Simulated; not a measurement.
# RuLu, PBE: a self-consistent calculation at fixed positions

Program: an electronic-structure code (development build), plane waves with its own PAW datasets. The cell matches entry 1523886 of the Crystallography Open Database, at 0.977 times its volume per atom.

## Input

Lengths are in Å, energies in eV and positions fractional. Keys for the starting density, mixing and convergence are left out.

```yaml
crystal:
  lattice:
    - [3.303035, 0.0, 0.0]
    - [0.0, 3.303035, 0.0]
    - [0.0, 0.0, 3.303035]
  atoms:
    - { symbol: Ru, position: [0.5, 0.5, 0.5] }
    - { symbol: Lu, position: [0.0, 0.0, 0.0] }
kpoints:
  mp_grid: { grid: [5, 5, 5], shift: [0.0, 0.0, 0.0] }
magnetization:
  spin_polarized: false
scf:
  occupations: { method: fermi_dirac }
  lower_state_search: "off"
hamiltonian:
  pseudopotentials: { kind: paw }
  xc: pbe
basis:
  ecutwfc: 420
```

## Result

- Free energy: -20611.7731 eV per cell, -10305.8865 eV per atom (its zero depends on the PAW datasets)
- Energy extrapolated to zero smearing: -20611.7329 eV per cell
- Valence electrons: 41
- k-points at the start of the run: 10
- Spin: not polarised

Electrons near each atom are the smooth valence density's integral over a sphere (radii in Å: Ru 1.40, Lu 1.40). The spheres may overlap, only waves up to 11 Å⁻¹ are summed, and the values aren't ionic charges.

| Atom | Electrons |
|---|---|
| Ru 1 | 15.16 |
| Lu 2 | 23.20 |

Long-wave Fourier components of the smooth valence density, as its integral over the cell times exp(-iG·r), in electrons:

| h k l | d, Å | Re | Im |
|---|---|---|---|
| 0 0 1 | 3.303 | 7.65 | 0.00 |
| 0 1 0 | 3.303 | 7.65 | 0.00 |
| 1 0 0 | 3.303 | 7.65 | 0.00 |
| 0 1 1 | 2.336 | 21.7 | 0.00 |
| 0 1 -1 | 2.336 | 21.7 | 0.00 |
| 1 0 1 | 2.336 | 21.7 | 0.00 |
| 1 0 -1 | 2.336 | 21.7 | 0.00 |
| 1 1 0 | 2.336 | 21.7 | 0.00 |
| 1 -1 0 | 2.336 | 21.7 | 0.00 |
| 1 1 1 | 1.907 | 6.64 | 0.00 |
| 1 1 -1 | 1.907 | 6.64 | 0.00 |
| 1 -1 1 | 1.907 | 6.64 | 0.00 |
| 1 -1 -1 | 1.907 | 6.64 | 0.00 |
| 0 0 2 | 1.651 | 13.8 | 0.00 |

This state isn't known to be the ground state.
